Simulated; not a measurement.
# SmAl3, PBE: a self-consistent calculation at fixed positions

Program: an electronic-structure code (development build), plane waves with its own PAW datasets. The cell is a known structure type with other elements put in, then strained and with its atoms displaced. It was generated, and needn't be a real material.

## Input

Lengths are in Å, energies in eV and positions fractional. Keys for the starting density, mixing and convergence are left out.

```yaml
crystal:
  lattice:
    - [4.005558, -0.00053, 0.002417]
    - [-0.00053, 4.007194, 0.001809]
    - [0.002417, 0.001809, 3.99521]
  atoms:
    - { symbol: Sm, position: [0.013529, 0.978409, 0.008186], spin: 5, spin_axis: [0.46827, 0.28883, 0.83505] }
    - { symbol: Al, position: [0.963253, 0.474909, 0.532792] }
    - { symbol: Al, position: [0.534663, 0.96247, 0.564815] }
    - { symbol: Al, position: [0.534809, 0.486944, 0.94456] }
kpoints:
  mp_grid: { grid: [5, 5, 5], shift: [0.0, 0.0, 0.5] }
magnetization:
  noncollinear: true
  spin_orbit: false
scf:
  occupations: { method: fermi_dirac }
hamiltonian:
  pseudopotentials: { kind: paw }
  xc: pbe
basis:
  ecutwfc: 420
```

## Result

- Free energy: -9856.2175 eV per cell, -2464.0544 eV per atom (its zero depends on the PAW datasets)
- Energy extrapolated to zero smearing: -9856.0992 eV per cell
- Valence electrons: 25
- k-points at the start of the run: 63
- Spin: spinor wavefunctions
- Total spin moment of the cell: about (2.7, 1.7, 4.8) μB

Electrons near each atom are the smooth valence density's integral over a sphere (radii in Å: Sm 1.40, Al 1.40). The spheres may overlap, only waves up to 11 Å⁻¹ are summed, and the values aren't ionic charges. The spin moments are the program's own, under a smooth weight round each atom that overlaps its neighbours', so an atom can show some of a neighbour's spin and they needn't add up to the total.

| Atom | Electrons | Spin moment (x, y, z), μB |
|---|---|---|
| Sm 1 | 14.27 | 2.38, 1.47, 4.25 |
| Al 2 | 2.49 | 0.02, 0.01, 0.04 |
| Al 3 | 2.53 | 0.03, 0.02, 0.05 |
| Al 4 | 2.55 | 0.02, 0.01, 0.03 |

Long-wave Fourier components of the smooth valence density, as its integral over the cell times exp(-iG·r), in electrons:

| h k l | d, Å | Re | Im |
|---|---|---|---|
| 0 1 0 | 4.007 | 9.76 | 1.51 |
| 1 0 0 | 4.006 | 9.87 | -0.07 |
| 0 0 1 | 3.995 | 9.92 | 0.68 |
| 1 -1 0 | 2.833 | 7.60 | -1.76 |
| 1 1 0 | 2.833 | 7.78 | 0.18 |
| 0 1 1 | 2.830 | 7.76 | 0.58 |
| 1 0 1 | 2.830 | 7.57 | -1.43 |
| 0 1 -1 | 2.828 | 7.69 | 1.52 |
| 1 0 -1 | 2.827 | 7.87 | -0.14 |
| 1 1 1 | 2.312 | 6.36 | -0.05 |
| 1 -1 1 | 2.311 | 6.08 | -1.73 |
| 1 -1 -1 | 2.311 | 6.23 | -1.05 |
| 1 1 -1 | 2.309 | 6.25 | 0.65 |
| 0 2 0 | 2.004 | 4.46 | 1.23 |

This state isn't known to be the ground state. An open f shell has many self-consistent states, and a run often ends in a higher one.
